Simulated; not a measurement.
# P4Ir4Gd2, a composed functional: a self-consistent calculation at fixed positions

Program: an electronic-structure code (development build), plane waves with its own PAW datasets. The cell is a known structure type with other elements put in, at an estimated volume. It was generated, and needn't be a real material.

## Input

Lengths are in Å, energies in eV and positions fractional. Keys for the starting density, mixing and convergence are left out.

```yaml
crystal:
  lattice:
    - [0.0, 5.139695, 3.230665]
    - [0.0, -5.139695, 3.230665]
    - [5.96925, 0.0, -3.230665]
  atoms:
    - { symbol: P, position: [0.694, 0.806, 0.25] }
    - { symbol: P, position: [0.056, 0.444, 0.25] }
    - { symbol: P, position: [0.306, 0.194, 0.75] }
    - { symbol: P, position: [0.944, 0.556, 0.75] }
    - { symbol: Ir, position: [0.74713, 0.49713, 0.99426] }
    - { symbol: Ir, position: [0.00287, 0.75287, 0.50574] }
    - { symbol: Ir, position: [0.25287, 0.50287, 0.00574] }
    - { symbol: Ir, position: [0.99713, 0.24713, 0.49426] }
    - { symbol: Gd, position: [0.375, 0.125, 0.25] }
    - { symbol: Gd, position: [0.625, 0.875, 0.75] }
kpoints:
  mp_grid: { grid: [4, 4, 3], shift: [0.0, 0.0, 0.0] }
magnetization:
  spin_polarized: false
scf:
  occupations: { method: gaussian, width: 0.0173 }
  lower_state_search: "off"
hamiltonian:
  pseudopotentials: { kind: paw }
  xc: { exchange: pbe, correlation: vwn5 }
basis:
  ecutwfc: 420
```

## Result

- Free energy: -69995.6063 eV per cell, -6999.5606 eV per atom (its zero depends on the PAW datasets)
- Energy extrapolated to zero smearing: -69995.6054 eV per cell
- Valence electrons: 124
- k-points at the start of the run: 17
- Spin: not polarised

Electrons near each atom are the smooth valence density's integral over a sphere (radii in Å: P 1.39, Ir 1.40, Gd 1.40). The spheres may overlap, only waves up to 11 Å⁻¹ are summed, and the values aren't ionic charges.

| Atom | Electrons |
|---|---|
| P 1 | 5.16 |
| P 2 | 5.16 |
| P 3 | 5.16 |
| P 4 | 5.16 |
| Ir 5 | 16.28 |
| Ir 6 | 16.28 |
| Ir 7 | 16.28 |
| Ir 8 | 16.28 |
| Gd 9 | 15.80 |
| Gd 10 | 15.80 |

Long-wave Fourier components of the smooth valence density, as its integral over the cell times exp(-iG·r), in electrons:

| h k l | d, Å | Re | Im |
|---|---|---|---|
| 0 1 0 | 4.973 | -11.1 | 0.00 |
| 0 1 -1 | 4.973 | -11.1 | 0.00 |
| 1 0 0 | 4.973 | 11.1 | 0.00 |
| 1 0 -1 | 4.973 | -11.1 | 0.00 |
| 1 -1 1 | 3.895 | -16.4 | 0.00 |
| 1 -1 -1 | 3.895 | 16.4 | 0.00 |
| 0 1 1 | 3.218 | -36.0 | 0.00 |
| 0 1 -2 | 3.218 | -36.0 | 0.00 |
| 1 0 1 | 3.218 | -36.0 | 0.00 |
| 1 0 -2 | 3.218 | 36.0 | 0.00 |
| 0 0 2 | 2.985 | 11.5 | 0.00 |
| 1 1 0 | 2.841 | -25.1 | 0.00 |
| 1 1 -2 | 2.841 | 25.0 | 0.00 |
| 0 2 -1 | 2.735 | 51.8 | 0.00 |

This state isn't known to be the ground state.
